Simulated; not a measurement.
# Pt6Si2, HSE06: a self-consistent calculation at fixed positions

Program: an electronic-structure code (development build), plane waves with its own PAW datasets. The cell is a known structure type with other elements put in, at an estimated volume. It was generated, and needn't be a real material.

## Input

Lengths are in Å, energies in eV and positions fractional. Keys for the starting density, mixing and convergence are left out.

```yaml
crystal:
  lattice:
    - [4.905626, 0.0, 0.0]
    - [0.0, 4.905626, 0.0]
    - [0.0, 0.0, 4.905626]
  atoms:
    - { symbol: Pt, position: [0.25, 0.0, 0.5] }
    - { symbol: Pt, position: [0.5, 0.75, 0.0] }
    - { symbol: Pt, position: [0.75, 0.0, 0.5] }
    - { symbol: Pt, position: [0.5, 0.25, 0.0] }
    - { symbol: Pt, position: [0.0, 0.5, 0.75] }
    - { symbol: Pt, position: [0.0, 0.5, 0.25] }
    - { symbol: Si, position: [0.0, 0.0, 0.0] }
    - { symbol: Si, position: [0.5, 0.5, 0.5] }
kpoints:
  mp_grid: { grid: [2, 2, 2], shift: [0, 0, 0] }
magnetization:
  spin_polarized: false
scf:
  occupations: { method: fermi_dirac, width: 0.0148 }
hamiltonian:
  pseudopotentials: { kind: paw }
  xc: hse06
basis:
  ecutwfc: 420
```

## Result

The hybrid ran on the mesh above. Its free energy and density were then corrected to a 4×4×4 mesh, by adding the change that a PBE run showed between the two meshes.

- Free energy: -76423.3473 eV per cell, -9552.9184 eV per atom (its zero depends on the PAW datasets)
- Valence electrons: 116
- k-points at the start of the run: 4
- Spin: not polarised

Electrons near each atom are the smooth valence density's integral over a sphere (radii in Å: Pt 1.40, Si 1.40). The spheres may overlap, only waves up to 11 Å⁻¹ are summed, and the values aren't ionic charges.

| Atom | Electrons |
|---|---|
| Pt 1 | 17.25 |
| Pt 2 | 17.25 |
| Pt 3 | 17.25 |
| Pt 4 | 17.25 |
| Pt 5 | 17.25 |
| Pt 6 | 17.25 |
| Si 7 | 3.29 |
| Si 8 | 3.29 |

Long-wave Fourier components of the smooth valence density, as the integral over the cell of the density times exp(-iG·r), in electrons:

| h k l | d, Å | Re | Im |
|---|---|---|---|
| 0 1 1 | 3.469 | -21.7 | 0.00 |
| 0 1 -1 | 3.469 | -21.7 | 0.00 |
| 1 0 1 | 3.469 | -21.7 | 0.00 |
| 1 0 -1 | 3.469 | -21.7 | 0.00 |
| 1 1 0 | 3.469 | -21.7 | 0.00 |
| 1 -1 0 | 3.469 | -21.7 | 0.00 |
| 0 0 2 | 2.453 | 18.2 | 0.00 |
| 0 2 0 | 2.453 | 18.2 | 0.00 |
| 2 0 0 | 2.453 | 18.2 | 0.00 |
| 0 1 2 | 2.194 | 29.8 | 0.00 |
| 0 1 -2 | 2.194 | 29.8 | 0.00 |
| 0 2 1 | 2.194 | -29.8 | 0.00 |
| 0 2 -1 | 2.194 | -29.8 | 0.00 |
| 1 0 2 | 2.194 | -29.8 | 0.00 |

This state isn't known to be the ground state.
